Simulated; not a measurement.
# Co2O2, PBE: a self-consistent calculation at fixed positions

Program: an electronic-structure code (development build), plane waves with its own PAW datasets. The cell is a known structure type with other elements put in, at an estimated volume. It was generated, and needn't be a real material.

## Input

Lengths are in Å, energies in eV and positions fractional. Keys for the starting density, mixing and convergence are left out.

```yaml
crystal:
  lattice:
    - [4.37278121, 2.1863906, 2.1863906]
    - [2.1863906, 4.37278121, 2.1863906]
    - [2.1863906, 2.1863906, 4.37278121]
  atoms:
    - { symbol: Co, position: [0.0, 0.0, 0.0], spin: 3.0 }
    - { symbol: Co, position: [0.5, 0.5, 0.5], spin: -3.0 }
    - { symbol: O, position: [0.25, 0.25, 0.25] }
    - { symbol: O, position: [0.75, 0.75, 0.75] }
kpoints:
  mp_grid: { grid: [7, 7, 7], shift: [0.5, 0.5, 0.5] }
magnetization:
  spin_polarized: true
scf:
  occupations: { method: fermi_dirac }
hamiltonian:
  pseudopotentials: { kind: paw }
  xc: pbe
basis:
  ecutwfc: 420
```

## Result

- Free energy: -11384.3957 eV per cell, -2846.0989 eV per atom (its zero depends on the PAW datasets)
- Energy extrapolated to zero smearing: -11384.2903 eV per cell
- Valence electrons: 46
- k-points at the start of the run: 44
- Spin: collinear
- Total spin moment of the cell: about 0.0 μB

Electrons near each atom are the smooth valence density's integral over a sphere (radii in Å: Co 1.39, O 0.95). The spheres may overlap, only waves up to 11 Å⁻¹ are summed, and the values aren't ionic charges. The spin moments are the program's own, from other spheres that don't overlap.

| Atom | Electrons | Spin moment, μB |
|---|---|---|
| Co 1 | 16.25 | 2.42 |
| Co 2 | 16.25 | -2.42 |
| O 3 | 5.68 | 0.00 |
| O 4 | 5.68 | 0.00 |

Long-wave Fourier components of the smooth valence density, as its integral over the cell times exp(-iG·r), in electrons:

| h k l | d, Å | Re | Im |
|---|---|---|---|
| 0 1 1 | 2.525 | 14.9 | 0.00 |
| 1 1 0 | 2.525 | 14.9 | 0.00 |
| 1 0 1 | 2.525 | 14.9 | 0.00 |
| 2 2 2 | 2.525 | 14.9 | 0.00 |
| 1 1 2 | 2.186 | 27.3 | 0.00 |
| 1 2 1 | 2.186 | 27.3 | 0.00 |
| 2 1 1 | 2.186 | 27.3 | 0.00 |
| 1 0 -1 | 1.546 | 18.6 | 0.00 |
| 0 1 -1 | 1.546 | 18.6 | 0.00 |
| 1 -1 0 | 1.546 | 18.6 | 0.00 |
| 2 3 3 | 1.546 | 18.7 | 0.00 |
| 3 2 3 | 1.546 | 18.7 | 0.00 |
| 3 3 2 | 1.546 | 18.7 | 0.00 |
| 0 0 2 | 1.318 | 9.35 | 0.00 |

This state isn't known to be the ground state.
